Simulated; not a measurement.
# Ca2Ti2Si2O10, r2SCAN +U: a self-consistent calculation at fixed positions

Program: an electronic-structure code (development build), plane waves with its own PAW datasets. The cell matches entry 9001325 of the Crystallography Open Database, at 0.987 times its volume per atom.

## Input

Lengths are in Å, energies in eV and positions fractional. Keys for the starting density, mixing and convergence are left out.

```yaml
crystal:
  lattice:
    - [3.26278548, 4.33511382, 0.0]
    - [3.26278548, -4.33511382, 0.0]
    - [2.85489249, 0.0, -6.4333328]
  atoms:
    - { symbol: Ca, position: [0.1675, 0.8325, 0.25] }
    - { symbol: Ca, position: [0.8325, 0.1675, 0.75] }
    - { symbol: Ti, position: [0.5, 0.5, 0.0] }
    - { symbol: Ti, position: [0.5, 0.5, 0.5] }
    - { symbol: Si, position: [0.183, 0.817, 0.75] }
    - { symbol: Si, position: [0.817, 0.183, 0.25] }
    - { symbol: O, position: [0.5719, 0.4281, 0.75] }
    - { symbol: O, position: [0.4281, 0.5719, 0.25] }
    - { symbol: O, position: [0.252, 0.119, 0.5896] }
    - { symbol: O, position: [0.881, 0.748, 0.9104] }
    - { symbol: O, position: [0.748, 0.881, 0.4104] }
    - { symbol: O, position: [0.119, 0.252, 0.0896] }
    - { symbol: O, position: [0.3924, 0.813, 0.8814] }
    - { symbol: O, position: [0.187, 0.6076, 0.6186] }
    - { symbol: O, position: [0.6076, 0.187, 0.1186] }
    - { symbol: O, position: [0.813, 0.3924, 0.3814] }
kpoints:
  mp_grid: { grid: [4, 4, 3], shift: [0.0, 0.0, 0.5] }
magnetization:
  spin_polarized: false
scf:
  occupations: { method: cold, width: 0.0328 }
  lower_state_search: "off"
hamiltonian:
  pseudopotentials: { kind: paw }
  xc: r2scan
  hubbard:
    projectors: all-electron-ortho-atomic
    sites: [{ species: Ti, l: d, u: 3.36, j: 0.56 }]
basis:
  ecutwfc: 500
```

## Result

- Free energy: -15638.6492 eV per cell, -977.4156 eV per atom (its zero depends on the PAW datasets)
- Energy extrapolated to zero smearing: -15638.6492 eV per cell
- Valence electrons: 112
- k-points at the start of the run: 17
- Spin: not polarised

Electrons near each atom are the smooth valence density's integral over a sphere (radii in Å: Ca 1.40, Ti 1.40, Si 1.40, O 0.95). The spheres may overlap, only waves up to 11 Å⁻¹ are summed, and the values aren't ionic charges.

| Atom | Electrons |
|---|---|
| Ca 1 | 8.53 |
| Ca 2 | 8.53 |
| Ti 3 | 11.96 |
| Ti 4 | 11.96 |
| Si 5 | 7.24 |
| Si 6 | 7.24 |
| O 7 | 5.85 |
| O 8 | 5.85 |
| O 9 | 5.91 |
| O 10 | 5.91 |
| O 11 | 5.91 |
| O 12 | 5.91 |
| O 13 | 5.91 |
| O 14 | 5.91 |
| O 15 | 5.91 |
| O 16 | 5.91 |

Eigenvalues of the Hubbard occupation matrices (for one spin):

- Ti 3 3d: 0.13 0.16 0.18 0.27 0.31
- Ti 4 3d: 0.13 0.16 0.18 0.27 0.31

Long-wave Fourier components of the smooth valence density, as its integral over the cell times exp(-iG·r), in electrons:

| h k l | d, Å | Re | Im |
|---|---|---|---|
| 0 1 0 | 4.914 | -15.7 | 0.00 |
| 1 0 0 | 4.914 | -15.7 | 0.00 |
| 0 1 1 | 4.744 | 3.07 | 0.00 |
| 1 0 1 | 4.744 | -3.07 | 0.00 |
| 1 -1 0 | 4.335 | 10.2 | 0.00 |
| 1 -1 1 | 3.595 | 0.42 | 0.00 |
| 1 -1 -1 | 3.595 | -0.42 | 0.00 |
| 0 1 -1 | 3.396 | 1.40 | 0.00 |
| 1 0 -1 | 3.396 | -1.40 | 0.00 |
| 0 1 2 | 3.231 | -27.7 | 0.00 |
| 1 0 2 | 3.231 | -27.7 | 0.00 |
| 0 0 2 | 3.217 | 0.80 | 0.00 |
| 1 1 0 | 2.982 | 28.6 | 0.00 |
| 1 1 2 | 2.834 | -7.16 | 0.00 |

This state isn't known to be the ground state.
